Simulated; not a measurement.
# NBiY3, r2SCAN: a self-consistent calculation at fixed positions

Program: an electronic-structure code (development build), plane waves with its own PAW datasets. The cell is a known structure type with other elements put in, then strained and with its atoms displaced. It was generated, and needn't be a real material.

## Input

Lengths are in Å, energies in eV and positions fractional. Keys for the starting density, mixing and convergence are left out.

```yaml
crystal:
  lattice:
    - [5.016494, 0.003192, 0.001641]
    - [0.003192, 5.022789, 0.014423]
    - [0.001641, 0.014423, 5.005904]
  atoms:
    - { symbol: "N", position: [0.539207, 0.464023, 0.493772] }
    - { symbol: Bi, position: [0.003321, 0.028155, 0.984082] }
    - { symbol: "Y", position: [0.942062, 0.534146, 0.497892] }
    - { symbol: "Y", position: [0.502578, 0.016581, 0.538652] }
    - { symbol: "Y", position: [0.503325, 0.482691, 0.945282] }
kpoints:
  mp_grid: { grid: [4, 4, 4], shift: [0.0, 0.5, 0.0] }
magnetization:
  spin_polarized: false
scf:
  occupations: { method: fermi_dirac }
  lower_state_search: "off"
hamiltonian:
  pseudopotentials: { kind: paw }
  xc: r2scan
basis:
  ecutwfc: 500
```

## Result

- Free energy: -24378.9589 eV per cell, -4875.7918 eV per atom (its zero depends on the PAW datasets)
- Energy extrapolated to zero smearing: -24378.8780 eV per cell
- Valence electrons: 53
- k-points at the start of the run: 32
- Spin: not polarised

Electrons near each atom are the smooth valence density's integral over a sphere (radii in Å: N 1.02, Bi 1.40, Y 1.40). The spheres may overlap, only waves up to 11 Å⁻¹ are summed, and the values aren't ionic charges.

| Atom | Electrons |
|---|---|
| N 1 | 4.92 |
| Bi 2 | 12.91 |
| Y 3 | 9.10 |
| Y 4 | 8.97 |
| Y 5 | 8.96 |

Long-wave Fourier components of the smooth valence density, as its integral over the cell times exp(-iG·r), in electrons:

| h k l | d, Å | Re | Im |
|---|---|---|---|
| 0 1 0 | 5.023 | -0.69 | -3.07 |
| 1 0 0 | 5.016 | -1.23 | 4.07 |
| 0 0 1 | 5.006 | -1.11 | 5.63 |
| 0 1 1 | 3.556 | 7.81 | -1.54 |
| 1 1 0 | 3.552 | 6.92 | -1.55 |
| 1 -1 0 | 3.547 | 7.53 | -5.18 |
| 1 0 1 | 3.545 | 7.49 | -6.03 |
| 1 0 -1 | 3.542 | 7.45 | -0.76 |
| 0 1 -1 | 3.535 | 6.74 | -2.61 |
| 1 1 1 | 2.903 | 18.3 | 0.34 |
| 1 -1 -1 | 2.899 | 18.0 | 4.17 |
| 1 1 -1 | 2.890 | 18.6 | -1.97 |
| 1 -1 1 | 2.889 | 18.2 | 6.46 |
| 0 2 0 | 2.511 | 20.6 | -2.59 |

This state isn't known to be the ground state.
